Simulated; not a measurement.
# Re2O4, PBE +U with spin-orbit coupling: a self-consistent calculation at fixed positions

Program: an electronic-structure code (development build), plane waves with its own PAW datasets. The cell is a known structure type with other elements put in, at an estimated volume. It was generated, and needn't be a real material.

## Input

Lengths are in Å, energies in eV and positions fractional. Keys for the starting density, mixing and convergence are left out.

```yaml
crystal:
  lattice:
    - [4.62530968, 0.0, 0.0]
    - [0.0, 4.62530968, 0.0]
    - [0.0, 0.0, 3.04045507]
  atoms:
    - { symbol: Re, position: [0.0, 0.0, 0.0] }
    - { symbol: Re, position: [0.5, 0.5, 0.5] }
    - { symbol: O, position: [0.304, 0.304, 0.0] }
    - { symbol: O, position: [0.696, 0.696, 0.0] }
    - { symbol: O, position: [0.804, 0.196, 0.5] }
    - { symbol: O, position: [0.196, 0.804, 0.5] }
kpoints:
  mp_grid: { grid: [4, 4, 6], shift: [0.0, 0.0, 0.0] }
magnetization:
  noncollinear: true
  spin_orbit: true
scf:
  occupations: { method: fermi_dirac }
hamiltonian:
  pseudopotentials: { kind: paw_fr }
  xc: pbe
  hubbard:
    projectors: all-electron-ortho-atomic
    sites: [{ species: Re, l: d, u: 4.57, j: 0.77 }]
basis:
  ecutwfc: 420
```

## Result

- Free energy: -24049.2251 eV per cell, -4008.2042 eV per atom (its zero depends on the PAW datasets)
- Energy extrapolated to zero smearing: -24049.1638 eV per cell
- Valence electrons: 54
- k-points at the start of the run: 24
- Spin: spinor wavefunctions, with every site's spin moment under 0.01 μB

Electrons near each atom are the smooth valence density's integral over a sphere (radii in Å: Re 1.40, O 0.95). The spheres may overlap, only waves up to 11 Å⁻¹ are summed, and the values aren't ionic charges.

| Atom | Electrons |
|---|---|
| Re 1 | 14.28 |
| Re 2 | 14.28 |
| O 3 | 5.85 |
| O 4 | 5.85 |
| O 5 | 5.85 |
| O 6 | 5.85 |

Eigenvalues of the Hubbard occupation matrices (spin and orbital together):

- Re 1 5d: 0.23 0.23 0.33 0.33 0.35 0.35 0.72 0.72 0.91 0.91
- Re 2 5d: 0.23 0.23 0.33 0.33 0.35 0.35 0.72 0.72 0.91 0.91

Long-wave Fourier components of the smooth valence density, as its integral over the cell times exp(-iG·r), in electrons:

| h k l | d, Å | Re | Im |
|---|---|---|---|
| 1 1 0 | 3.271 | 19.6 | 0.00 |
| 1 -1 0 | 3.271 | 19.6 | 0.00 |
| 0 1 1 | 2.541 | 8.20 | 0.00 |
| 0 1 -1 | 2.541 | 8.20 | 0.00 |
| 1 0 1 | 2.541 | 8.20 | 0.00 |
| 1 0 -1 | 2.541 | 8.20 | 0.00 |
| 0 2 0 | 2.313 | 0.62 | 0.00 |
| 2 0 0 | 2.313 | 0.62 | 0.00 |
| 1 1 1 | 2.227 | -12.2 | 0.00 |
| 1 1 -1 | 2.227 | -12.2 | 0.00 |
| 1 -1 1 | 2.227 | 12.2 | 0.00 |
| 1 -1 -1 | 2.227 | 12.2 | 0.00 |
| 1 2 0 | 2.068 | 7.57 | 0.00 |
| 1 -2 0 | 2.068 | -7.57 | 0.00 |

A later search on this cell and these settings reached a lower state, so the state above isn't the ground state.
